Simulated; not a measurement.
# B4Si4, r2SCAN: a self-consistent calculation at fixed positions

Program: an electronic-structure code (development build), plane waves with its own PAW datasets. The cell is a known structure type with other elements put in, at an estimated volume. It was generated, and needn't be a real material.

## Input

Lengths are in Å, energies in eV and positions fractional. Keys for the starting density, mixing and convergence are left out.

```yaml
crystal:
  lattice:
    - [4.966575, 0.0, 0.0]
    - [0.0, 2.878617, 0.0]
    - [0.0, 0.0, 5.610666]
  atoms:
    - { symbol: B, position: [0.50059, 0.7513, 0.20348] }
    - { symbol: B, position: [0.00059, 0.7487, 0.29652] }
    - { symbol: B, position: [0.49941, 0.2487, 0.79652] }
    - { symbol: B, position: [0.99941, 0.2513, 0.70348] }
    - { symbol: Si, position: [0.3172, 0.245, 0.4377] }
    - { symbol: Si, position: [0.8172, 0.255, 0.0623] }
    - { symbol: Si, position: [0.6828, 0.755, 0.5623] }
    - { symbol: Si, position: [0.1828, 0.745, 0.9377] }
kpoints:
  mp_grid: { grid: [4, 6, 3], shift: [0.5, 0.5, 0.0] }
magnetization:
  spin_polarized: false
scf:
  occupations: { method: fermi_dirac }
  lower_state_search: "off"
hamiltonian:
  pseudopotentials: { kind: paw }
  xc: r2scan
basis:
  ecutwfc: 500
```

## Result

- Free energy: -3174.0187 eV per cell, -396.7523 eV per atom (its zero depends on the PAW datasets)
- Energy extrapolated to zero smearing: -3173.9828 eV per cell
- Valence electrons: 28
- k-points at the start of the run: 18
- Spin: not polarised

Electrons near each atom are the smooth valence density's integral over a sphere (radii in Å: B 1.15, Si 1.40). The spheres may overlap, only waves up to 11 Å⁻¹ are summed, and the values aren't ionic charges.

| Atom | Electrons |
|---|---|
| B 1 | 2.93 |
| B 2 | 2.93 |
| B 3 | 2.93 |
| B 4 | 2.93 |
| Si 5 | 4.01 |
| Si 6 | 4.01 |
| Si 7 | 4.01 |
| Si 8 | 4.01 |

Long-wave Fourier components of the smooth valence density, as its integral over the cell times exp(-iG·r), in electrons:

| h k l | d, Å | Re | Im |
|---|---|---|---|
| 1 0 1 | 3.719 | 0.51 | 0.00 |
| 1 0 -1 | 3.719 | 0.51 | 0.00 |
| 0 0 2 | 2.805 | -1.68 | 0.00 |
| 0 1 1 | 2.561 | 2.97 | 0.00 |
| 0 1 -1 | 2.561 | -3.11 | 0.00 |
| 1 1 0 | 2.490 | -0.06 | 0.00 |
| 1 -1 0 | 2.490 | -0.06 | 0.00 |
| 2 0 0 | 2.483 | 2.70 | 0.00 |
| 1 0 2 | 2.443 | 1.18 | 0.00 |
| 1 0 -2 | 2.443 | -1.18 | 0.00 |
| 1 1 1 | 2.276 | 0.98 | 0.00 |
| 1 1 -1 | 2.276 | 1.02 | 0.00 |
| 1 -1 1 | 2.276 | -1.02 | 0.00 |
| 1 -1 -1 | 2.276 | -0.98 | 0.00 |

This state isn't known to be the ground state.
